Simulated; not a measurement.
# O4Co2Y2, PBE with spin-orbit coupling: a self-consistent calculation at fixed positions

Program: an electronic-structure code (development build), plane waves with its own PAW datasets. The cell is a known structure type with other elements put in, at an estimated volume. It was generated, and needn't be a real material.

## Input

Lengths are in Å, energies in eV and positions fractional. Keys for the starting density, mixing and convergence are left out.

```yaml
crystal:
  lattice:
    - [3.476784, 0.0, 0.0]
    - [1.738392, -7.941998, 0.0]
    - [0.0, 0.0, -3.780467]
  atoms:
    - { symbol: O, position: [0.942, 0.116, 0.75] }
    - { symbol: O, position: [0.058, 0.884, 0.25] }
    - { symbol: O, position: [0.181, 0.638, 0.75] }
    - { symbol: O, position: [0.819, 0.362, 0.25] }
    - { symbol: Co, position: [0.062, 0.876, 0.75], spin: 3, spin_axis: [1.0, 0.0, 0.0] }
    - { symbol: Co, position: [0.938, 0.124, 0.25], spin: 3, spin_axis: [-0.5, 0.86602, 0.0] }
    - { symbol: "Y", position: [0.32, 0.36, 0.75] }
    - { symbol: "Y", position: [0.68, 0.64, 0.25] }
kpoints:
  mp_grid: { grid: [5, 3, 5], shift: [0.0, 0.5, 0.0] }
magnetization:
  noncollinear: true
  spin_orbit: true
scf:
  occupations: { method: fermi_dirac, width: 0.1144 }
hamiltonian:
  pseudopotentials: { kind: paw_fr }
  xc: pbe
basis:
  ecutwfc: 420
```

## Result

- Free energy: -20225.9788 eV per cell, -2528.2474 eV per atom (its zero depends on the PAW datasets)
- Energy extrapolated to zero smearing: -20225.8865 eV per cell
- Valence electrons: 80
- k-points at the start of the run: 40
- Spin: spinor wavefunctions
- Total spin moment of the cell: about (0.0, 1.4, 0.0) μB

Electrons near each atom are the smooth valence density's integral over a sphere (radii in Å: O 0.95, Co 1.39, Y 1.40). The spheres may overlap, only waves up to 11 Å⁻¹ are summed, and the values aren't ionic charges. The spin moments are the program's own, under a smooth weight round each atom that overlaps its neighbours', so an atom can show some of a neighbour's spin and they needn't add up to the total.

| Atom | Electrons | Spin moment (x, y, z), μB |
|---|---|---|
| O 1 | 5.72 | 0.00, 0.16, 0.00 |
| O 2 | 5.72 | 0.00, 0.16, 0.00 |
| O 3 | 5.70 | 0.00, 0.02, 0.00 |
| O 4 | 5.70 | 0.00, 0.02, 0.00 |
| Co 5 | 17.47 | 0.01, 0.68, 0.00 |
| Co 6 | 17.47 | -0.02, 0.68, 0.00 |
| Y 7 | 8.95 | 0.00, -0.03, 0.00 |
| Y 8 | 8.95 | 0.00, -0.03, 0.00 |

Long-wave Fourier components of the smooth valence density, as its integral over the cell times exp(-iG·r), in electrons:

| h k l | d, Å | Re | Im |
|---|---|---|---|
| 0 1 0 | 7.942 | 12.0 | 0.00 |
| 0 2 0 | 3.971 | -2.72 | 0.00 |
| 0 1 1 | 3.413 | -10.5 | 0.00 |
| 0 1 -1 | 3.413 | 10.5 | 0.00 |
| 1 0 0 | 3.396 | 32.2 | 0.00 |
| 1 1 0 | 3.396 | 32.2 | 0.00 |
| 1 2 0 | 2.906 | 14.9 | 0.00 |
| 1 -1 0 | 2.906 | 14.9 | 0.00 |
| 0 2 1 | 2.738 | -16.7 | 0.00 |
| 0 2 -1 | 2.738 | 16.7 | 0.00 |
| 0 3 0 | 2.647 | -6.36 | 0.00 |
| 1 0 1 | 2.526 | 20.6 | 0.00 |
| 1 0 -1 | 2.526 | -20.6 | 0.00 |
| 1 1 1 | 2.526 | -20.6 | 0.00 |

This state isn't known to be the ground state.
